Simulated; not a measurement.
# Cl2N2Ti2, PBE: a self-consistent calculation at fixed positions

Program: an electronic-structure code (development build), plane waves with its own PAW datasets. The cell matches entry 1537490 of the Crystallography Open Database, at 1.037 times its volume per atom.

## Input

Lengths are in Å, energies in eV and positions fractional. Keys for the starting density, mixing and convergence are left out.

```yaml
crystal:
  lattice:
    - [3.984588, 0.0, 0.0]
    - [0.0, 3.297381, 0.0]
    - [0.0, 0.0, 7.897319]
  atoms:
    - { symbol: Cl, position: [0.0, 0.0, 0.33] }
    - { symbol: Cl, position: [0.5, 0.5, 0.67] }
    - { symbol: "N", position: [0.0, 0.0, 0.95] }
    - { symbol: "N", position: [0.5, 0.5, 0.05] }
    - { symbol: Ti, position: [0.0, 0.5, 0.1] }
    - { symbol: Ti, position: [0.5, 0.0, 0.9] }
kpoints:
  mp_grid: { grid: [5, 6, 3], shift: [0.5, 0.5, 0.5] }
magnetization:
  spin_polarized: false
scf:
  occupations: { method: fermi_dirac }
  lower_state_search: "off"
hamiltonian:
  pseudopotentials: { kind: paw }
  xc: pbe
basis:
  ecutwfc: 420
```

## Result

- Free energy: -7935.5991 eV per cell, -1322.5998 eV per atom (its zero depends on the PAW datasets)
- Energy extrapolated to zero smearing: -7935.5989 eV per cell
- Valence electrons: 48
- k-points at the start of the run: 18
- Spin: not polarised

Electrons near each atom are the smooth valence density's integral over a sphere (radii in Å: Cl 1.28, N 1.02, Ti 1.40). The spheres may overlap, only waves up to 11 Å⁻¹ are summed, and the values aren't ionic charges.

| Atom | Electrons |
|---|---|
| Cl 1 | 6.23 |
| Cl 2 | 6.23 |
| N 3 | 4.96 |
| N 4 | 4.96 |
| Ti 5 | 11.45 |
| Ti 6 | 11.45 |

Long-wave Fourier components of the smooth valence density, as its integral over the cell times exp(-iG·r), in electrons:

| h k l | d, Å | Re | Im |
|---|---|---|---|
| 0 0 1 | 7.897 | 20.5 | 0.00 |
| 0 0 2 | 3.949 | 6.91 | 0.00 |
| 1 0 1 | 3.557 | 0.00 | -14.5 |
| 1 0 -1 | 3.557 | 0.00 | 14.5 |
| 0 1 1 | 3.043 | 0.00 | 4.32 |
| 0 1 -1 | 3.043 | 0.00 | -4.32 |
| 1 0 2 | 2.805 | 0.00 | -3.90 |
| 1 0 -2 | 2.805 | 0.00 | 3.90 |
| 0 0 3 | 2.632 | 5.41 | 0.00 |
| 1 1 0 | 2.540 | -1.24 | 0.00 |
| 1 -1 0 | 2.540 | -1.24 | 0.00 |
| 0 1 2 | 2.531 | 0.00 | 19.7 |
| 0 1 -2 | 2.531 | 0.00 | -19.7 |
| 1 1 1 | 2.418 | -6.56 | 0.00 |

This state isn't known to be the ground state.
